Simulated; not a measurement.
# LuBe8Sb4, revPBE: a self-consistent calculation at fixed positions

Program: an electronic-structure code (development build), plane waves with its own PAW datasets. The cell is a known structure type with other elements put in, at an estimated volume. It was generated, and needn't be a real material.

## Input

Lengths are in Å, energies in eV and positions fractional. Keys for the starting density, mixing and convergence are left out.

```yaml
crystal:
  lattice:
    - [0.0, 0.0, 5.144384]
    - [4.449539, -4.449539, 2.572192]
    - [4.449539, 4.449539, -2.572192]
  atoms:
    - { symbol: Lu, position: [0.0, 0.0, 0.0] }
    - { symbol: Be, position: [0.5, 0.7807, 0.7807] }
    - { symbol: Be, position: [0.2807, 0.2193, 0.7807] }
    - { symbol: Be, position: [0.5, 0.2193, 0.2193] }
    - { symbol: Be, position: [0.7193, 0.7807, 0.2193] }
    - { symbol: Be, position: [0.0, 0.34049, 0.34049] }
    - { symbol: Be, position: [0.34049, 0.65951, 0.34049] }
    - { symbol: Be, position: [0.0, 0.65951, 0.65951] }
    - { symbol: Be, position: [0.65951, 0.34049, 0.65951] }
    - { symbol: Sb, position: [0.5, 0.0, 0.5] }
    - { symbol: Sb, position: [0.5, 0.5, 0.0] }
    - { symbol: Sb, position: [0.0, 0.0, 0.5] }
    - { symbol: Sb, position: [0.0, 0.5, 0.0] }
kpoints:
  mp_grid: { grid: [4, 3, 3], shift: [0.5, 0.5, 0.5] }
magnetization:
  spin_polarized: false
scf:
  occupations: { method: fermi_dirac }
  lower_state_search: "off"
hamiltonian:
  pseudopotentials: { kind: paw }
  xc: revpbe
basis:
  ecutwfc: 420
```

## Result

- Free energy: -41438.7051 eV per cell, -3187.5927 eV per atom (its zero depends on the PAW datasets)
- Energy extrapolated to zero smearing: -41438.6239 eV per cell
- Valence electrons: 101
- k-points at the start of the run: 12
- Spin: not polarised

Electrons near each atom are the smooth valence density's integral over a sphere (radii in Å: Lu 1.40, Be 1.31, Sb 1.40). The spheres may overlap, only waves up to 11 Å⁻¹ are summed, and the values aren't ionic charges.

| Atom | Electrons |
|---|---|
| Lu 1 | 22.79 |
| Be 2 | 1.77 |
| Be 3 | 1.76 |
| Be 4 | 1.77 |
| Be 5 | 1.76 |
| Be 6 | 1.58 |
| Be 7 | 1.58 |
| Be 8 | 1.58 |
| Be 9 | 1.58 |
| Sb 10 | 13.52 |
| Sb 11 | 13.52 |
| Sb 12 | 13.51 |
| Sb 13 | 13.51 |

Long-wave Fourier components of the smooth valence density, as its integral over the cell times exp(-iG·r), in electrons:

| h k l | d, Å | Re | Im |
|---|---|---|---|
| 0 0 1 | 6.293 | 20.4 | 0.00 |
| 0 1 0 | 6.293 | 20.4 | 0.00 |
| 1 0 0 | 4.454 | 18.8 | 0.00 |
| 1 0 -1 | 4.454 | 18.8 | 0.00 |
| 1 1 0 | 4.454 | 18.8 | 0.00 |
| 1 1 -1 | 4.454 | 18.8 | 0.00 |
| 0 1 1 | 4.449 | -23.7 | 0.00 |
| 0 1 -1 | 4.449 | -23.7 | 0.00 |
| 1 0 1 | 3.148 | 17.3 | 0.00 |
| 1 0 -2 | 3.148 | 17.3 | 0.00 |
| 1 1 1 | 3.148 | 17.3 | 0.00 |
| 1 1 -2 | 3.148 | 17.3 | 0.00 |
| 1 2 0 | 3.148 | 17.3 | 0.00 |
| 1 2 -1 | 3.148 | 17.3 | 0.00 |

This state isn't known to be the ground state.
